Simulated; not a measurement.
# VF3KPbTiO3, r2SCAN: a self-consistent calculation at fixed positions

Program: an electronic-structure code (development build), plane waves with its own PAW datasets. The cell is a stack of two films. It was generated, and needn't be a real material.

## Input

Lengths are in Å, energies in eV and positions fractional. Keys for the starting density, mixing and convergence are left out.

```yaml
crystal:
  lattice:
    - [4.042061, 0.015513, 0.017342]
    - [0.015665, 4.061218, 0.030709]
    - [0.038581, 0.067658, 9.085116]
  atoms:
    - { symbol: V, position: [0.487863, 0.168909, 0.363492], spin: 2.0 }
    - { symbol: F, position: [0.496494, 0.653335, 0.358098] }
    - { symbol: F, position: [0.51192, 0.155891, 0.122309] }
    - { symbol: F, position: [0.017325, 0.160728, 0.364075] }
    - { symbol: K, position: [0.009829, 0.670086, 0.126528] }
    - { symbol: Pb, position: [0.669613, 0.962568, 0.643125] }
    - { symbol: Ti, position: [0.182325, 0.458657, 0.849118], spin: 1.0 }
    - { symbol: O, position: [0.186671, 0.993328, 0.856832] }
    - { symbol: O, position: [0.687416, 0.498803, 0.856657] }
    - { symbol: O, position: [0.194223, 0.489419, 0.649833] }
kpoints:
  mp_grid: { grid: [5, 5, 2], shift: [0.0, 0.5, 0.5] }
magnetization:
  spin_polarized: true
scf:
  occupations: { method: fermi_dirac }
hamiltonian:
  pseudopotentials: { kind: paw }
  xc: r2scan
basis:
  ecutwfc: 500
```

## Result

- Free energy: -23027.6689 eV per cell, -2302.7669 eV per atom (its zero depends on the PAW datasets)
- Energy extrapolated to zero smearing: -23027.6622 eV per cell
- Valence electrons: 87
- k-points at the start of the run: 25
- Spin: collinear
- Total spin moment of the cell: about 3.0 μB

Electrons near each atom are the smooth valence density's integral over a sphere (radii in Å: V 1.40, F 0.96, K 1.40, Pb 1.40, Ti 1.40, O 0.95). The spheres may overlap, only waves up to 11 Å⁻¹ are summed, and the values aren't ionic charges. The spin moments are the program's own, from other spheres that don't overlap.

| Atom | Electrons | Spin moment, μB |
|---|---|---|
| V 1 | 12.34 | 1.99 |
| F 2 | 6.77 | 0.04 |
| F 3 | 6.69 | 0.01 |
| F 4 | 6.78 | 0.04 |
| K 5 | 7.84 | 0.00 |
| Pb 6 | 11.75 | 0.05 |
| Ti 7 | 11.70 | 0.01 |
| O 8 | 5.67 | 0.01 |
| O 9 | 5.66 | 0.01 |
| O 10 | 5.64 | 0.00 |

Long-wave Fourier components of the smooth valence density, as its integral over the cell times exp(-iG·r), in electrons:

| h k l | d, Å | Re | Im |
|---|---|---|---|
| 0 0 1 | 9.084 | -3.63 | 2.65 |
| 0 0 2 | 4.542 | -12.9 | 13.9 |
| 0 1 0 | 4.061 | 0.76 | -8.62 |
| 1 0 0 | 4.042 | -9.04 | -5.85 |
| 0 1 1 | 3.728 | -15.3 | -3.88 |
| 1 0 1 | 3.704 | 12.1 | 2.79 |
| 0 1 -1 | 3.687 | -3.69 | 10.7 |
| 1 0 -1 | 3.681 | 6.61 | -13.3 |
| 0 1 2 | 3.050 | 12.3 | -5.38 |
| 1 0 2 | 3.032 | 10.6 | -0.53 |
| 0 0 3 | 3.028 | 5.05 | -7.02 |
| 1 0 -2 | 3.007 | -9.23 | 5.12 |
| 0 1 -2 | 3.005 | -8.18 | 6.86 |
| 1 1 0 | 2.876 | -11.1 | 13.2 |

This state isn't known to be the ground state.
